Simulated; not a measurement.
# LiAl2O6Cl3CeMg, PBE: a self-consistent calculation at fixed positions

Program: an electronic-structure code (development build), plane waves with its own PAW datasets. The cell is a stack of two films. It was generated, and needn't be a real material.

## Input

Lengths are in Å, energies in eV and positions fractional. Keys for the starting density, mixing and convergence are left out.

```yaml
crystal:
  lattice:
    - [5.210022, 0.022926, -0.154763]
    - [-2.585157, 4.535032, -0.003122]
    - [-0.344843, -0.207126, 11.460891]
  atoms:
    - { symbol: Li, position: [0.959861, 0.784299, 0.389064] }
    - { symbol: Al, position: [0.299727, 0.464002, 0.389373] }
    - { symbol: Al, position: [0.627631, 0.112987, 0.389745] }
    - { symbol: O, position: [0.957992, 0.421219, 0.466653] }
    - { symbol: O, position: [0.324091, 0.148979, 0.469776] }
    - { symbol: O, position: [0.598252, 0.796668, 0.470381] }
    - { symbol: O, position: [0.314112, 0.774906, 0.310594] }
    - { symbol: O, position: [0.599976, 0.435136, 0.311632] }
    - { symbol: O, position: [0.954484, 0.142556, 0.319234] }
    - { symbol: Cl, position: [0.947353, 0.769328, 0.10345] }
    - { symbol: Ce, position: [0.491293, 0.812281, 0.834113] }
    - { symbol: Cl, position: [0.8218, 0.47941, 0.930024] }
    - { symbol: Cl, position: [0.167262, 0.146813, 0.729096] }
    - { symbol: Mg, position: [0.833663, 0.485645, 0.628104] }
kpoints:
  mp_grid: { grid: [4, 4, 2], shift: [0.0, 0.5, 0.5] }
magnetization:
  spin_polarized: false
scf:
  occupations: { method: fermi_dirac }
  lower_state_search: "off"
hamiltonian:
  pseudopotentials: { kind: paw }
  xc: pbe
basis:
  ecutwfc: 420
```

## Result

- Free energy: -16425.2105 eV per cell, -1173.2293 eV per atom (its zero depends on the PAW datasets)
- Energy extrapolated to zero smearing: -16424.7809 eV per cell
- Valence electrons: 88
- k-points at the start of the run: 16
- Spin: not polarised

Electrons near each atom are the smooth valence density's integral over a sphere (radii in Å: Li 1.40, Al 1.40, O 0.95, Cl 1.28, Ce 1.40, Mg 1.40). The spheres may overlap, only waves up to 11 Å⁻¹ are summed, and the values aren't ionic charges.

| Atom | Electrons |
|---|---|
| Li 1 | 3.46 |
| Al 2 | 3.92 |
| Al 3 | 3.95 |
| O 4 | 5.70 |
| O 5 | 5.57 |
| O 6 | 5.64 |
| O 7 | 5.59 |
| O 8 | 5.54 |
| O 9 | 5.58 |
| Cl 10 | 6.04 |
| Ce 11 | 9.16 |
| Cl 12 | 6.16 |
| Cl 13 | 6.15 |
| Mg 14 | 8.74 |

Long-wave Fourier components of the smooth valence density, as its integral over the cell times exp(-iG·r), in electrons:

| h k l | d, Å | Re | Im |
|---|---|---|---|
| 0 0 1 | 11.440 | -21.3 | -3.47 |
| 0 0 2 | 5.720 | -0.02 | 20.6 |
| 0 1 0 | 4.544 | -7.19 | 4.62 |
| 1 0 0 | 4.529 | 4.54 | 8.16 |
| 1 -1 0 | 4.502 | -4.37 | -7.27 |
| 1 0 -1 | 4.315 | 1.62 | 2.78 |
| 0 1 -1 | 4.276 | 0.73 | 11.2 |
| 1 -1 -1 | 4.238 | 0.92 | 1.79 |
| 0 1 1 | 4.173 | 4.17 | 6.50 |
| 1 -1 1 | 4.141 | 1.36 | -4.19 |
| 1 0 1 | 4.115 | -1.32 | -0.65 |
| 0 0 3 | 3.813 | 3.45 | -5.43 |
| 1 0 -2 | 3.677 | -0.81 | 18.5 |
| 0 1 -2 | 3.621 | -3.60 | -4.11 |

This state isn't known to be the ground state.
